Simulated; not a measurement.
# Cl6Y2, PBE: a self-consistent calculation at fixed positions

Program: an electronic-structure code (development build), plane waves with its own PAW datasets. The cell is strained, with displaced atoms. It was generated, and needn't be a real material.

## Input

Lengths are in Å, energies in eV and positions fractional. Keys for the starting density, mixing and convergence are left out.

```yaml
crystal:
  lattice:
    - [3.474097, 5.985777, 0.010814]
    - [3.461833, -5.978669, -0.04881]
    - [2.346214, -0.027652, -5.931916]
  atoms:
    - { symbol: Cl, position: [0.176159, 0.231761, 0.746106] }
    - { symbol: Cl, position: [0.759852, 0.810298, 0.209638] }
    - { symbol: "Y", position: [0.172199, 0.822559, 0.994835] }
    - { symbol: "Y", position: [0.833607, 0.166108, 0.042014] }
    - { symbol: Cl, position: [0.467634, 0.064871, 0.198716] }
    - { symbol: Cl, position: [0.92675, 0.61545, 0.758393] }
    - { symbol: Cl, position: [0.59272, 0.971602, 0.75569] }
    - { symbol: Cl, position: [0.056955, 0.44506, 0.317066] }
kpoints:
  mp_grid: { grid: [3, 3, 3], shift: [0.5, 0.5, 0.5] }
magnetization:
  spin_polarized: false
scf:
  occupations: { method: cold, width: 0.2496 }
  lower_state_search: "off"
hamiltonian:
  pseudopotentials: { kind: paw }
  xc: pbe
basis:
  ecutwfc: 420
```

## Result

- Free energy: -14190.3115 eV per cell, -1773.7889 eV per atom (its zero depends on the PAW datasets)
- Energy extrapolated to zero smearing: -14190.3115 eV per cell
- Valence electrons: 64
- k-points at the start of the run: 14
- Spin: not polarised

Electrons near each atom are the smooth valence density's integral over a sphere (radii in Å: Cl 1.28, Y 1.40). The spheres may overlap, only waves up to 11 Å⁻¹ are summed, and the values aren't ionic charges.

| Atom | Electrons |
|---|---|
| Cl 1 | 6.25 |
| Cl 2 | 6.37 |
| Y 3 | 8.78 |
| Y 4 | 9.26 |
| Cl 5 | 6.42 |
| Cl 6 | 6.23 |
| Cl 7 | 6.25 |
| Cl 8 | 6.21 |

Long-wave Fourier components of the smooth valence density, as its integral over the cell times exp(-iG·r), in electrons:

| h k l | d, Å | Re | Im |
|---|---|---|---|
| 1 -1 0 | 5.982 | -13.9 | 3.52 |
| 0 0 1 | 5.919 | 18.1 | -0.80 |
| 1 0 0 | 5.681 | 11.1 | 3.12 |
| 0 1 0 | 5.654 | 11.9 | 0.47 |
| 0 1 1 | 5.003 | 11.5 | 1.18 |
| 1 0 1 | 4.985 | 7.71 | 3.90 |
| 1 -1 -1 | 4.229 | -9.48 | -4.51 |
| 1 -1 1 | 4.186 | -3.33 | 1.15 |
| 1 0 -1 | 3.562 | -0.12 | -0.01 |
| 0 1 -1 | 3.542 | 9.08 | 2.44 |
| 1 1 1 | 3.411 | 13.0 | -0.23 |
| 2 -1 0 | 3.398 | -7.67 | 0.46 |
| 1 -2 0 | 3.381 | -13.9 | 2.19 |
| 1 -2 -1 | 3.235 | 7.59 | 6.40 |

This state isn't known to be the ground state.
